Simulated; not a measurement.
# Ge4Ca2Be4, a composed functional: a self-consistent calculation at fixed positions

Program: an electronic-structure code (development build), plane waves with its own PAW datasets. The cell is strained, with displaced atoms. It was generated, and needn't be a real material.

## Input

Lengths are in Å, energies in eV and positions fractional. Keys for the starting density, mixing and convergence are left out.

```yaml
crystal:
  lattice:
    - [3.984229, 0.015147, -0.002227]
    - [0.015147, 3.973715, 0.024573]
    - [-0.005495, 0.060639, 9.924535]
  atoms:
    - { symbol: Ge, position: [0.250892, 0.228827, 0.350785] }
    - { symbol: Ge, position: [0.784344, 0.793803, 0.644004] }
    - { symbol: Ca, position: [0.289645, 0.217722, 0.731767] }
    - { symbol: Ca, position: [0.743781, 0.838357, 0.240464] }
    - { symbol: Be, position: [0.171427, 0.197081, 0.122077] }
    - { symbol: Be, position: [0.715542, 0.739772, 0.910092] }
    - { symbol: Ge, position: [0.667926, 0.253872, 0.019742] }
    - { symbol: Ge, position: [0.16105, 0.728026, 0.006738] }
    - { symbol: Be, position: [0.730608, 0.190393, 0.511296] }
    - { symbol: Be, position: [0.281026, 0.738189, 0.499844] }
kpoints:
  mp_grid: { grid: [3, 3, 1], shift: [0, 0, 0] }
magnetization:
  spin_polarized: false
scf:
  occupations: { method: fermi_dirac }
hamiltonian:
  pseudopotentials: { kind: paw }
  xc:
    exchange: hjs_pbesol
    correlation: pbesol
    exx: { coeff: 0.205, omega: 0.294 }
basis:
  ecutwfc: 420
```

## Result

The hybrid ran on the mesh above. Its free energy and density were then corrected to a 5×5×2 mesh, by adding the change that a PBEsol run showed between the two meshes.

- Free energy: -21019.4548 eV per cell, -2101.9455 eV per atom (its zero depends on the PAW datasets)
- Valence electrons: 84
- k-points at the start of the run: 5
- Spin: not polarised

Electrons near each atom are the smooth valence density's integral over a sphere (radii in Å: Ge 1.40, Ca 1.40, Be 1.31). The spheres may overlap, only waves up to 11 Å⁻¹ are summed, and the values aren't ionic charges.

| Atom | Electrons |
|---|---|
| Ge 1 | 13.11 |
| Ge 2 | 13.23 |
| Ca 3 | 8.56 |
| Ca 4 | 8.67 |
| Be 5 | 2.38 |
| Be 6 | 2.28 |
| Ge 7 | 13.29 |
| Ge 8 | 13.30 |
| Be 9 | 1.94 |
| Be 10 | 1.77 |

Long-wave Fourier components of the smooth valence density, as its integral over the cell times exp(-iG·r), in electrons:

| h k l | d, Å | Re | Im |
|---|---|---|---|
| 0 0 1 | 9.924 | 9.19 | -2.72 |
| 0 0 2 | 4.962 | 4.96 | -7.21 |
| 1 0 0 | 3.984 | 0.76 | 0.37 |
| 0 1 0 | 3.973 | 8.41 | -1.17 |
| 0 1 1 | 3.704 | -11.3 | -0.11 |
| 1 0 -1 | 3.699 | 4.24 | 0.84 |
| 1 0 1 | 3.696 | -4.91 | 1.83 |
| 0 1 -1 | 3.673 | 2.43 | 2.19 |
| 0 0 3 | 3.308 | 37.7 | -3.44 |
| 0 1 2 | 3.120 | 8.40 | -0.37 |
| 1 0 -2 | 3.108 | -17.2 | 2.12 |
| 1 0 2 | 3.105 | 20.0 | -0.81 |
| 0 1 -2 | 3.083 | -21.6 | 3.98 |
| 1 1 0 | 2.824 | -11.9 | 16.3 |

This state isn't known to be the ground state.
